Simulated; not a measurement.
# Cu4Sb4Se8, r2SCAN +U: a self-consistent calculation at fixed positions

Program: an electronic-structure code (development build), plane waves with its own PAW datasets. The cell is a known structure type with other elements put in, at an estimated volume. It was generated, and needn't be a real material.

## Input

Lengths are in Å, energies in eV and positions fractional. Keys for the starting density, mixing and convergence are left out.

```yaml
crystal:
  lattice:
    - [6.171041, 0.0, 0.0]
    - [0.0, 3.886688, 0.0]
    - [0.0, 0.0, 14.848297]
  atoms:
    - { symbol: Cu, position: [0.75, 0.75, 0.175] }
    - { symbol: Cu, position: [0.75, 0.25, 0.675] }
    - { symbol: Cu, position: [0.25, 0.75, 0.325] }
    - { symbol: Cu, position: [0.25, 0.25, 0.825] }
    - { symbol: Sb, position: [0.228, 0.25, 0.0625] }
    - { symbol: Sb, position: [0.272, 0.75, 0.5625] }
    - { symbol: Sb, position: [0.728, 0.25, 0.4375] }
    - { symbol: Sb, position: [0.772, 0.75, 0.9375] }
    - { symbol: Se, position: [0.625, 0.25, 0.097] }
    - { symbol: Se, position: [0.875, 0.75, 0.597] }
    - { symbol: Se, position: [0.125, 0.25, 0.403] }
    - { symbol: Se, position: [0.375, 0.75, 0.903] }
    - { symbol: Se, position: [0.125, 0.75, 0.175] }
    - { symbol: Se, position: [0.375, 0.25, 0.675] }
    - { symbol: Se, position: [0.625, 0.75, 0.325] }
    - { symbol: Se, position: [0.875, 0.25, 0.825] }
kpoints:
  mp_grid: { grid: [3, 5, 2], shift: [0.0, 0.5, 0.5] }
magnetization:
  spin_polarized: false
scf:
  occupations: { method: fermi_dirac }
  lower_state_search: "off"
hamiltonian:
  pseudopotentials: { kind: paw }
  xc: r2scan
  hubbard:
    projectors: all-electron-ortho-atomic
    sites: [{ species: Cu, l: d, u_eff: 4.93 }]
basis:
  ecutwfc: 500
```

## Result

- Free energy: -96348.3188 eV per cell, -6021.7699 eV per atom (its zero depends on the PAW datasets)
- Energy extrapolated to zero smearing: -96348.3185 eV per cell
- Valence electrons: 264
- k-points at the start of the run: 6
- Spin: not polarised

Electrons near each atom are the smooth valence density's integral over a sphere (radii in Å: Cu 1.40, Sb 1.40, Se 1.40). The spheres may overlap, only waves up to 11 Å⁻¹ are summed, and the values aren't ionic charges.

| Atom | Electrons |
|---|---|
| Cu 1 | 18.81 |
| Cu 2 | 18.81 |
| Cu 3 | 18.81 |
| Cu 4 | 18.81 |
| Sb 5 | 13.04 |
| Sb 6 | 13.04 |
| Sb 7 | 13.04 |
| Sb 8 | 13.04 |
| Se 9 | 15.20 |
| Se 10 | 15.20 |
| Se 11 | 15.20 |
| Se 12 | 15.20 |
| Se 13 | 15.21 |
| Se 14 | 15.21 |
| Se 15 | 15.21 |
| Se 16 | 15.21 |

Eigenvalues of the Hubbard occupation matrices (for one spin):

- Cu 1 3d: 0.98 0.98 0.98 0.99 0.99
- Cu 2 3d: 0.98 0.98 0.98 0.99 0.99
- Cu 3 3d: 0.98 0.98 0.98 0.99 0.99
- Cu 4 3d: 0.98 0.98 0.98 0.99 0.99

Long-wave Fourier components of the smooth valence density, as its integral over the cell times exp(-iG·r), in electrons:

| h k l | d, Å | Re | Im |
|---|---|---|---|
| 0 0 2 | 7.424 | -19.0 | 0.00 |
| 1 0 1 | 5.699 | -8.37 | 0.00 |
| 1 0 -1 | 5.699 | -8.37 | 0.00 |
| 1 0 2 | 4.746 | 27.3 | 0.00 |
| 1 0 -2 | 4.746 | -27.3 | 0.00 |
| 1 0 3 | 3.861 | -23.4 | 0.00 |
| 1 0 -3 | 3.861 | -23.4 | 0.00 |
| 0 1 1 | 3.760 | 56.8 | 0.00 |
| 0 1 -1 | 3.760 | -56.8 | 0.00 |
| 0 0 4 | 3.712 | -71.9 | 0.00 |
| 1 1 1 | 3.211 | -20.5 | 0.00 |
| 1 1 -1 | 3.211 | -20.5 | 0.00 |
| 1 -1 1 | 3.211 | 20.5 | 0.00 |
| 1 -1 -1 | 3.211 | 20.5 | 0.00 |

This state isn't known to be the ground state.
